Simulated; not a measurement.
# Sn4Pd4Tb4, PBEsol: a self-consistent calculation at fixed positions

Program: an electronic-structure code (development build), plane waves with its own PAW datasets. The cell is a known structure type with other elements put in, at an estimated volume. It was generated, and needn't be a real material.

## Input

Lengths are in Å, energies in eV and positions fractional. Keys for the starting density, mixing and convergence are left out.

```yaml
crystal:
  lattice:
    - [7.141386, 0.0, 0.0]
    - [0.0, 4.536464, 0.0]
    - [0.0, 0.0, 7.801969]
  atoms:
    - { symbol: Sn, position: [0.301, 0.25, 0.41] }
    - { symbol: Sn, position: [0.199, 0.75, 0.91] }
    - { symbol: Sn, position: [0.801, 0.25, 0.09] }
    - { symbol: Sn, position: [0.699, 0.75, 0.59] }
    - { symbol: Pd, position: [0.199, 0.25, 0.09] }
    - { symbol: Pd, position: [0.301, 0.75, 0.59] }
    - { symbol: Pd, position: [0.699, 0.25, 0.41] }
    - { symbol: Pd, position: [0.801, 0.75, 0.91] }
    - { symbol: Tb, position: [0.0, 0.25, 0.7] }
    - { symbol: Tb, position: [0.5, 0.75, 0.2] }
    - { symbol: Tb, position: [0.5, 0.25, 0.8] }
    - { symbol: Tb, position: [0.0, 0.75, 0.3] }
kpoints:
  mp_grid: { grid: [3, 4, 3], shift: [0.5, 0.5, 0.0] }
magnetization:
  spin_polarized: false
scf:
  occupations: { method: fermi_dirac }
  lower_state_search: "off"
hamiltonian:
  pseudopotentials: { kind: paw }
  xc: pbesol
basis:
  ecutwfc: 420
```

## Result

- Free energy: -90765.5647 eV per cell, -7563.7971 eV per atom (its zero depends on the PAW datasets)
- Energy extrapolated to zero smearing: -90763.9034 eV per cell
- Valence electrons: 204
- k-points at the start of the run: 8
- Spin: not polarised

Electrons near each atom are the smooth valence density's integral over a sphere (radii in Å: Sn 1.40, Pd 1.40, Tb 1.40). The spheres may overlap, only waves up to 11 Å⁻¹ are summed, and the values aren't ionic charges.

| Atom | Electrons |
|---|---|
| Sn 1 | 12.52 |
| Sn 2 | 12.52 |
| Sn 3 | 12.52 |
| Sn 4 | 12.52 |
| Pd 5 | 17.45 |
| Pd 6 | 17.45 |
| Pd 7 | 17.45 |
| Pd 8 | 17.45 |
| Tb 9 | 16.89 |
| Tb 10 | 16.89 |
| Tb 11 | 16.89 |
| Tb 12 | 16.89 |

Long-wave Fourier components of the smooth valence density, as its integral over the cell times exp(-iG·r), in electrons:

| h k l | d, Å | Re | Im |
|---|---|---|---|
| 1 0 1 | 5.268 | 9.25 | 0.00 |
| 1 0 -1 | 5.268 | 9.25 | 0.00 |
| 0 1 1 | 3.922 | 1.60 | 0.00 |
| 0 1 -1 | 3.922 | -1.60 | 0.00 |
| 0 0 2 | 3.901 | -4.32 | 0.00 |
| 2 0 0 | 3.571 | -19.8 | 0.00 |
| 1 1 1 | 3.438 | -12.0 | 0.00 |
| 1 1 -1 | 3.438 | -12.0 | 0.00 |
| 1 -1 1 | 3.438 | 12.0 | 0.00 |
| 1 -1 -1 | 3.438 | 12.0 | 0.00 |
| 1 0 2 | 3.424 | -12.9 | 0.00 |
| 1 0 -2 | 3.424 | 12.9 | 0.00 |
| 2 0 1 | 3.247 | -4.62 | 0.00 |
| 2 0 -1 | 3.247 | 4.62 | 0.00 |

This state isn't known to be the ground state.
